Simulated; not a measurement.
# PrS2Cs, PBEsol +U: a self-consistent calculation at fixed positions

Program: an electronic-structure code (development build), plane waves with its own PAW datasets. The cell is a known structure type with other elements put in, at an estimated volume. It was generated, and needn't be a real material.

## Input

Lengths are in Å, energies in eV and positions fractional. Keys for the starting density, mixing and convergence are left out.

```yaml
crystal:
  lattice:
    - [2.10108965, 3.63919031, 0.0]
    - [-2.10108965, 3.63919031, 0.0]
    - [-2.10108965, 1.21305973, 7.85299748]
  atoms:
    - { symbol: Pr, position: [0.5, 0.0, 0.5] }
    - { symbol: S, position: [0.2315, 0.537, 0.6945] }
    - { symbol: S, position: [0.7685, 0.463, 0.3055] }
    - { symbol: Cs, position: [0.0, 0.0, 0.0] }
kpoints:
  mp_grid: { grid: [5, 5, 3], shift: [0.0, 0.5, 0.5] }
magnetization:
  spin_polarized: false
scf:
  occupations: { method: fermi_dirac }
hamiltonian:
  pseudopotentials: { kind: paw }
  xc: pbesol
  hubbard: { projectors: atomic, sites: [{ species: Pr, l: f, u_eff: 2.02 }] }
basis:
  ecutwfc: 420
```

## Result

- Free energy: -14202.4668 eV per cell, -3550.6167 eV per atom (its zero depends on the PAW datasets)
- Energy extrapolated to zero smearing: -14202.4613 eV per cell
- Valence electrons: 34
- k-points at the start of the run: 24
- Spin: not polarised

Electrons near each atom are the smooth valence density's integral over a sphere (radii in Å: Pr 1.40, S 1.32, Cs 1.40). The spheres may overlap, only waves up to 11 Å⁻¹ are summed, and the values aren't ionic charges.

| Atom | Electrons |
|---|---|
| Pr 1 | 10.35 |
| S 2 | 5.34 |
| S 3 | 5.34 |
| Cs 4 | 6.71 |

Eigenvalues of the Hubbard occupation matrices (for one spin):

- Pr 1 4f: 0.01 0.01 0.01 0.04 0.04 0.06 0.99

Long-wave Fourier components of the smooth valence density, as its integral over the cell times exp(-iG·r), in electrons:

| h k l | d, Å | Re | Im |
|---|---|---|---|
| 0 0 1 | 7.853 | -7.47 | 0.00 |
| 0 0 2 | 3.926 | 6.23 | 0.00 |
| 0 1 1 | 3.596 | -1.99 | 0.00 |
| 1 0 0 | 3.596 | -1.99 | 0.00 |
| 1 1 0 | 3.596 | -1.99 | 0.00 |
| 1 1 1 | 3.477 | 4.07 | 0.00 |
| 0 1 0 | 3.477 | 4.07 | 0.00 |
| 1 0 -1 | 3.477 | 4.07 | 0.00 |
| 0 1 2 | 3.096 | 14.1 | 0.00 |
| 1 0 1 | 3.096 | 14.1 | 0.00 |
| 1 1 -1 | 3.096 | 14.1 | 0.00 |
| 0 1 -1 | 2.880 | 0.16 | 0.00 |
| 1 0 -2 | 2.880 | 0.17 | 0.00 |
| 1 1 2 | 2.880 | 0.17 | 0.00 |

This state isn't known to be the ground state.
